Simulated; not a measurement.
# Pt3Sb4Fe4, revPBE: a self-consistent calculation at fixed positions

Program: an electronic-structure code (development build), plane waves with its own PAW datasets. The cell is a crystal's, with a point defect. It was generated, and needn't be a real material.

## Input

Lengths are in Å, energies in eV and positions fractional. Keys for the starting density, mixing and convergence are left out.

```yaml
crystal:
  lattice:
    - [6.504687, 0.004425, -0.0044]
    - [0.004425, 6.463368, 0.005988]
    - [-0.0044, 0.005988, 6.466304]
  atoms:
    - { symbol: Pt, position: [0.997674, 0.005067, 0.002333] }
    - { symbol: Pt, position: [0.498837, 0.002759, 0.497516] }
    - { symbol: Pt, position: [0.004127, 0.497212, 0.502591] }
    - { symbol: Sb, position: [0.371548, 0.373403, 0.374123] }
    - { symbol: Sb, position: [0.128515, 0.628804, 0.879999] }
    - { symbol: Sb, position: [0.869994, 0.129794, 0.619864] }
    - { symbol: Sb, position: [0.631925, 0.881487, 0.12318] }
    - { symbol: Fe, position: [0.611792, 0.619139, 0.625924] }
    - { symbol: Fe, position: [0.885517, 0.378302, 0.122848] }
    - { symbol: Fe, position: [0.117466, 0.878338, 0.382294] }
    - { symbol: Fe, position: [0.382278, 0.120253, 0.873308] }
kpoints:
  mp_grid: { grid: [3, 3, 3], shift: [0.5, 0.0, 0.0] }
magnetization:
  spin_polarized: false
scf:
  occupations: { method: fermi_dirac }
  lower_state_search: "off"
hamiltonian:
  pseudopotentials: { kind: paw }
  xc: revpbe
basis:
  ecutwfc: 420
```

## Result

- Free energy: -81486.7186 eV per cell, -7407.8835 eV per atom (its zero depends on the PAW datasets)
- Energy extrapolated to zero smearing: -81486.1559 eV per cell
- Valence electrons: 178
- k-points at the start of the run: 14
- Spin: not polarised

Electrons near each atom are the smooth valence density's integral over a sphere (radii in Å: Pt 1.40, Sb 1.40, Fe 1.40). The spheres may overlap, only waves up to 11 Å⁻¹ are summed, and the values aren't ionic charges.

| Atom | Electrons |
|---|---|
| Pt 1 | 17.00 |
| Pt 2 | 17.01 |
| Pt 3 | 17.01 |
| Sb 4 | 13.00 |
| Sb 5 | 12.97 |
| Sb 6 | 13.06 |
| Sb 7 | 12.99 |
| Fe 8 | 15.03 |
| Fe 9 | 15.09 |
| Fe 10 | 15.16 |
| Fe 11 | 15.07 |

Long-wave Fourier components of the smooth valence density, as its integral over the cell times exp(-iG·r), in electrons:

| h k l | d, Å | Re | Im |
|---|---|---|---|
| 1 0 0 | 6.505 | 16.0 | -0.66 |
| 0 0 1 | 6.466 | -16.3 | 0.01 |
| 0 1 0 | 6.463 | 16.4 | -1.66 |
| 1 0 -1 | 4.589 | 14.3 | 7.24 |
| 1 1 0 | 4.588 | -13.7 | -2.45 |
| 1 0 1 | 4.583 | 15.0 | -5.28 |
| 1 -1 0 | 4.582 | -15.1 | -1.75 |
| 0 1 1 | 4.576 | 13.6 | -3.75 |
| 0 1 -1 | 4.567 | 14.7 | -2.46 |
| 1 1 1 | 3.742 | 5.19 | -0.96 |
| 1 -1 -1 | 3.742 | 4.12 | -0.70 |
| 1 1 -1 | 3.741 | 3.01 | 1.18 |
| 1 -1 1 | 3.734 | 5.62 | 2.07 |
| 2 0 0 | 3.252 | 38.7 | -0.02 |

This state isn't known to be the ground state.
